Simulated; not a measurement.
# SmEr, a composed functional +U: a self-consistent calculation at fixed positions

Program: an electronic-structure code (development build), plane waves with its own PAW datasets. The cell is a known structure type with other elements put in, at an estimated volume. It was generated, and needn't be a real material.

## Input

Lengths are in Å, energies in eV and positions fractional. Keys for the starting density, mixing and convergence are left out.

```yaml
crystal:
  lattice:
    - [3.79287618, 0.0, 0.0]
    - [0.0, 3.79287618, 0.0]
    - [0.0, 0.0, 3.79287618]
  atoms:
    - { symbol: Sm, position: [0.0, 0.0, 0.0] }
    - { symbol: Er, position: [0.5, 0.5, 0.5] }
kpoints:
  mp_grid: { grid: [5, 5, 5], shift: [0.0, 0.0, 0.0] }
magnetization:
  spin_polarized: false
scf:
  occupations: { method: fermi_dirac }
hamiltonian:
  pseudopotentials: { kind: paw }
  xc: { exchange: r2scan, correlation: pbe }
  hubbard:
    projectors: all-electron-ortho-atomic
    sites: [{ species: Er, l: f, u_eff: 5.69 }]
basis:
  ecutwfc: 500
```

## Result

- Free energy: -20345.1043 eV per cell, -10172.5522 eV per atom (its zero depends on the PAW datasets)
- Energy extrapolated to zero smearing: -20345.0472 eV per cell
- Valence electrons: 38
- k-points at the start of the run: 63 (the crystal's symmetry wasn't imposed)
- Spin: not polarised

Electrons near each atom are the smooth valence density's integral over a sphere (radii in Å: Sm 1.40, Er 1.40). The spheres may overlap, only waves up to 11 Å⁻¹ are summed, and the values aren't ionic charges.

| Atom | Electrons |
|---|---|
| Sm 1 | 13.85 |
| Er 2 | 20.20 |

Eigenvalues of the Hubbard occupation matrices (for one spin):

- Er 2 4f: 0.00 0.97 0.98 0.99 0.99 0.99 1.00

Long-wave Fourier components of the smooth valence density, as its integral over the cell times exp(-iG·r), in electrons:

| h k l | d, Å | Re | Im |
|---|---|---|---|
| 0 0 1 | 3.793 | -6.10 | 0.00 |
| 0 1 0 | 3.793 | -6.10 | 0.00 |
| 1 0 0 | 3.793 | -6.10 | 0.00 |
| 0 1 1 | 2.682 | 21.2 | 0.00 |
| 0 1 -1 | 2.682 | 21.2 | 0.00 |
| 1 0 1 | 2.682 | 21.2 | 0.00 |
| 1 0 -1 | 2.682 | 21.2 | 0.00 |
| 1 1 0 | 2.682 | 21.2 | 0.00 |
| 1 -1 0 | 2.682 | 21.2 | 0.00 |
| 1 1 1 | 2.190 | -5.43 | 0.00 |
| 1 1 -1 | 2.190 | -5.46 | 0.00 |
| 1 -1 1 | 2.190 | -5.46 | 0.00 |
| 1 -1 -1 | 2.190 | -5.43 | 0.00 |
| 0 0 2 | 1.896 | 14.5 | 0.00 |

This state isn't known to be the ground state.
